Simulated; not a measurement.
# Sb3La2, r2SCAN: a self-consistent calculation at fixed positions

Program: an electronic-structure code (development build), plane waves with its own PAW datasets. The cell is a crystal's, with a point defect. It was generated, and needn't be a real material.

## Input

Lengths are in Å, energies in eV and positions fractional. Keys for the starting density, mixing and convergence are left out.

```yaml
crystal:
  lattice:
    - [4.652596, -0.089492, -0.089581]
    - [-0.080689, 4.255989, 0.051174]
    - [-2.134666, 0.141937, 8.582467]
  atoms:
    - { symbol: Sb, position: [0.052076, 0.217368, 0.591644] }
    - { symbol: La, position: [0.349507, 0.252161, 0.283112] }
    - { symbol: La, position: [0.598461, 0.723797, 0.718118] }
    - { symbol: Sb, position: [0.794542, 0.219659, 0.02502] }
    - { symbol: Sb, position: [0.206164, 0.726417, 0.021503] }
kpoints:
  mp_grid: { grid: [4, 4, 2], shift: [0.0, 0.5, 0.5] }
magnetization:
  spin_polarized: false
scf:
  occupations: { method: fermi_dirac }
  lower_state_search: "off"
hamiltonian:
  pseudopotentials: { kind: paw }
  xc: r2scan
basis:
  ecutwfc: 500
```

## Result

- Free energy: -32031.0270 eV per cell, -6406.2054 eV per atom (its zero depends on the PAW datasets)
- Energy extrapolated to zero smearing: -32030.9898 eV per cell
- Valence electrons: 67
- k-points at the start of the run: 16
- Spin: not polarised

Electrons near each atom are the smooth valence density's integral over a sphere (radii in Å: Sb 1.40, La 1.40). The spheres may overlap, only waves up to 11 Å⁻¹ are summed, and the values aren't ionic charges.

| Atom | Electrons |
|---|---|
| Sb 1 | 13.20 |
| La 2 | 8.24 |
| La 3 | 8.15 |
| Sb 4 | 13.24 |
| Sb 5 | 13.24 |

Long-wave Fourier components of the smooth valence density, as its integral over the cell times exp(-iG·r), in electrons:

| h k l | d, Å | Re | Im |
|---|---|---|---|
| 0 0 1 | 8.538 | 12.0 | 3.62 |
| 1 0 0 | 4.492 | 8.29 | -5.35 |
| 1 0 -1 | 4.483 | 5.44 | -0.17 |
| 0 0 2 | 4.269 | 14.6 | -16.9 |
| 0 1 0 | 4.253 | 1.69 | -11.3 |
| 0 1 1 | 3.842 | -6.73 | 9.26 |
| 0 1 -1 | 3.772 | 4.12 | 8.63 |
| 1 0 1 | 3.608 | -6.42 | 6.21 |
| 1 0 -2 | 3.595 | 15.8 | 9.61 |
| 1 -1 -1 | 3.154 | -13.4 | -8.33 |
| 1 -1 0 | 3.137 | -6.22 | 11.5 |
| 0 1 2 | 3.048 | -3.46 | -5.01 |
| 1 1 0 | 3.041 | 11.1 | -7.09 |
| 1 1 -1 | 3.021 | 7.84 | 12.1 |

This state isn't known to be the ground state.
